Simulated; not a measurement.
# AuCrS2, a composed functional +U: a self-consistent calculation at fixed positions

Program: an electronic-structure code (development build), plane waves with its own PAW datasets. The cell is a known structure type with other elements put in, at an estimated volume. It was generated, and needn't be a real material.

## Input

Lengths are in Å, energies in eV and positions fractional. Keys for the starting density, mixing and convergence are left out.

```yaml
crystal:
  lattice:
    - [1.710297, 2.962318, 0.0]
    - [-1.710297, 2.962318, 0.0]
    - [-1.710297, 0.987436, 6.672403]
  atoms:
    - { symbol: Au, position: [0.1527, 0.6946, 0.4581] }
    - { symbol: Cr, position: [0.0, 0.0, 0.0] }
    - { symbol: S, position: [0.2703, 0.4594, 0.8109] }
    - { symbol: S, position: [0.7324, 0.5352, 0.1972] }
kpoints:
  mp_grid: { grid: [6, 6, 3], shift: [0.0, 0.0, 0.0] }
magnetization:
  spin_polarized: false
scf:
  occupations: { method: gaussian, width: 0.0147 }
  lower_state_search: "off"
hamiltonian:
  pseudopotentials: { kind: paw }
  xc: { exchange: { rpbe: 0.62, rpw86: 0.38 }, correlation: pbe }
  hubbard:
    projectors: all-electron-ortho-atomic
    sites: [{ species: Cr, l: d, u_eff: 3.99 }]
basis:
  ecutwfc: 420
```

## Result

- Free energy: -18393.0010 eV per cell, -4598.2503 eV per atom (its zero depends on the PAW datasets)
- Energy extrapolated to zero smearing: -18393.0009 eV per cell
- Valence electrons: 45
- k-points at the start of the run: 34
- Spin: not polarised

Electrons near each atom are the smooth valence density's integral over a sphere (radii in Å: Au 1.40, Cr 1.40, S 1.32). The spheres may overlap, only waves up to 11 Å⁻¹ are summed, and the values aren't ionic charges.

| Atom | Electrons |
|---|---|
| Au 1 | 17.82 |
| Cr 2 | 13.67 |
| S 3 | 5.57 |
| S 4 | 5.55 |

Eigenvalues of the Hubbard occupation matrices (for one spin):

- Cr 2 3d: 0.14 0.30 0.39 0.73 0.94

Long-wave Fourier components of the smooth valence density, as its integral over the cell times exp(-iG·r), in electrons:

| h k l | d, Å | Re | Im |
|---|---|---|---|
| 0 0 1 | 6.672 | -0.23 | -4.49 |
| 0 0 2 | 3.336 | 16.5 | 6.64 |
| 1 1 0 | 2.930 | 15.1 | 9.35 |
| 0 1 1 | 2.930 | 15.1 | -9.35 |
| 1 0 0 | 2.930 | 15.1 | -9.35 |
| 1 1 1 | 2.841 | 0.62 | -10.4 |
| 0 1 0 | 2.841 | 0.61 | 10.4 |
| 1 0 -1 | 2.841 | 0.62 | 10.4 |
| 0 1 2 | 2.549 | 3.99 | 6.27 |
| 1 0 1 | 2.549 | 3.97 | 6.28 |
| 1 1 -1 | 2.549 | 3.97 | -6.28 |
| 0 1 -1 | 2.381 | 6.84 | -9.22 |
| 1 0 -2 | 2.381 | 6.88 | -9.22 |
| 1 1 2 | 2.381 | 6.88 | 9.22 |

A later search on this cell and these settings reached a lower state, so the state above isn't the ground state.
